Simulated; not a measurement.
# OsRb2P6, RPBE: a self-consistent calculation at fixed positions

Program: an electronic-structure code (development build), plane waves with its own PAW datasets. The cell is a known structure type with other elements put in, then strained and with its atoms displaced. It was generated, and needn't be a real material.

## Input

Lengths are in Å, energies in eV and positions fractional. Keys for the starting density, mixing and convergence are left out.

```yaml
crystal:
  lattice:
    - [3.263091, 5.643638, 0.000651]
    - [-3.266718, 5.645732, -0.000543]
    - [0.000959, 5.0e-05, 5.243421]
  atoms:
    - { symbol: Os, position: [0.000941, 0.003242, 0.499773] }
    - { symbol: Rb, position: [0.672023, 0.662384, 0.194254] }
    - { symbol: Rb, position: [0.335071, 0.32568, 0.770433] }
    - { symbol: P, position: [0.152325, 0.151875, 0.294183] }
    - { symbol: P, position: [0.682765, 0.172811, 0.2634] }
    - { symbol: P, position: [0.153336, 0.687969, 0.280196] }
    - { symbol: P, position: [0.300864, 0.85608, 0.714452] }
    - { symbol: P, position: [0.839394, 0.844457, 0.713067] }
    - { symbol: P, position: [0.852279, 0.315245, 0.69722] }
kpoints:
  mp_grid: { grid: [3, 3, 4], shift: [0.0, 0.0, 0.5] }
magnetization:
  spin_polarized: false
scf:
  occupations: { method: fermi_dirac }
  lower_state_search: "off"
hamiltonian:
  pseudopotentials: { kind: paw }
  xc: rpbe
basis:
  ecutwfc: 420
```

## Result

- Free energy: -22489.5878 eV per cell, -2498.8431 eV per atom (its zero depends on the PAW datasets)
- Energy extrapolated to zero smearing: -22489.5043 eV per cell
- Valence electrons: 64
- k-points at the start of the run: 18
- Spin: not polarised

Electrons near each atom are the smooth valence density's integral over a sphere (radii in Å: Os 1.40, Rb 1.40, P 1.39). The spheres may overlap, only waves up to 11 Å⁻¹ are summed, and the values aren't ionic charges.

| Atom | Electrons |
|---|---|
| Os 1 | 16.79 |
| Rb 2 | 7.55 |
| Rb 3 | 7.55 |
| P 4 | 4.97 |
| P 5 | 4.50 |
| P 6 | 4.62 |
| P 7 | 4.87 |
| P 8 | 4.61 |
| P 9 | 4.84 |

Long-wave Fourier components of the smooth valence density, as its integral over the cell times exp(-iG·r), in electrons:

| h k l | d, Å | Re | Im |
|---|---|---|---|
| 0 1 0 | 5.654 | 12.0 | -0.82 |
| 1 0 0 | 5.651 | 12.4 | -0.02 |
| 1 1 0 | 5.645 | 11.7 | -0.81 |
| 0 0 1 | 5.243 | -14.6 | 0.16 |
| 0 1 -1 | 3.845 | -18.3 | 0.82 |
| 1 0 1 | 3.844 | -8.12 | 1.11 |
| 0 1 1 | 3.844 | -7.95 | 1.88 |
| 1 0 -1 | 3.843 | -19.1 | 1.42 |
| 1 1 1 | 3.842 | -18.1 | -0.82 |
| 1 1 -1 | 3.842 | -8.07 | 0.90 |
| 1 -1 0 | 3.265 | 15.3 | -0.89 |
| 1 2 0 | 3.261 | 15.1 | -0.56 |
| 2 1 0 | 3.260 | 15.2 | -0.88 |
| 0 2 0 | 2.827 | 0.36 | -0.43 |

This state isn't known to be the ground state.
